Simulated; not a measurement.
# IrO6Ba2Er, PBE: a self-consistent calculation at fixed positions

Program: an electronic-structure code (development build), plane waves with its own PAW datasets. The cell is a slab in vacuum. It was generated, and needn't be a real material.

## Input

Lengths are in Å, energies in eV and positions fractional. Keys for the starting density, mixing and convergence are left out.

```yaml
crystal:
  lattice:
    - [6.017144, 0.0, 0.0]
    - [-0.038795, -5.902149, 0.0]
    - [0.0, 0.0, 19.29425208]
  atoms:
    - { symbol: Ir, position: [0.606452, 0.39943, 0.44357764] }
    - { symbol: O, position: [0.398457, 0.589833, 0.45069406] }
    - { symbol: O, position: [0.136598, 0.876096, 0.55945429] }
    - { symbol: O, position: [0.84653, 0.133587, 0.44054571] }
    - { symbol: O, position: [0.615551, 0.43339, 0.54656567] }
    - { symbol: O, position: [0.410815, 0.131083, 0.44683418] }
    - { symbol: O, position: [0.862837, 0.605651, 0.45076663] }
    - { symbol: Ba, position: [0.656213, 0.922092, 0.55754197] }
    - { symbol: Ba, position: [0.062501, 0.392772, 0.5493405] }
    - { symbol: Er, position: [0.102696, 0.906887, 0.44747277] }
kpoints:
  mp_grid: { grid: [3, 3, 1], shift: [0.5, 0.0, 0.0] }
magnetization:
  spin_polarized: false
scf:
  occupations: { method: fermi_dirac }
  lower_state_search: "off"
hamiltonian:
  pseudopotentials: { kind: paw }
  xc: pbe
efield:
  axis: 3
  dipole_correction: true
basis:
  ecutwfc: 420
```

## Result

- Free energy: -39326.9134 eV per cell, -3932.6913 eV per atom (its zero depends on the PAW datasets)
- Energy extrapolated to zero smearing: -39326.5612 eV per cell
- Valence electrons: 95
- k-points at the start of the run: 5
- Spin: not polarised

Electrons near each atom are the smooth valence density's integral over a sphere (radii in Å: Ir 1.40, O 0.95, Ba 1.40, Er 1.40). The spheres may overlap, only waves up to 11 Å⁻¹ are summed, and the values aren't ionic charges.

| Atom | Electrons |
|---|---|
| Ir 1 | 16.75 |
| O 2 | 5.80 |
| O 3 | 5.55 |
| O 4 | 5.64 |
| O 5 | 5.56 |
| O 6 | 5.62 |
| O 7 | 5.65 |
| Ba 8 | 7.33 |
| Ba 9 | 7.37 |
| Er 10 | 20.21 |

Long-wave Fourier components of the smooth valence density, as the integral over the cell of the density times exp(-iG·r), in electrons:

| h k l | d, Å | Re | Im |
|---|---|---|---|
| 0 0 1 | 19.294 | -88.4 | -10.5 |
| 0 0 2 | 9.647 | 70.3 | 19.5 |
| 0 0 3 | 6.431 | -44.9 | -25.9 |
| 1 0 0 | 6.017 | 3.93 | 2.58 |
| 0 1 0 | 5.902 | 2.56 | 0.90 |
| 1 0 1 | 5.744 | -3.91 | -1.90 |
| 1 0 -1 | 5.744 | -3.47 | -2.63 |
| 0 1 1 | 5.644 | -3.33 | -1.38 |
| 0 1 -1 | 5.644 | -0.99 | -0.43 |
| 1 0 2 | 5.105 | 3.56 | 0.96 |
| 1 0 -2 | 5.105 | 2.46 | 1.93 |
| 0 1 2 | 5.035 | 2.94 | 2.04 |
| 0 1 -2 | 5.035 | -0.77 | -0.23 |
| 0 0 4 | 4.824 | 17.2 | 28.9 |

This state isn't known to be the ground state. Spin polarisation was switched off, and a magnetic state may lie much lower.
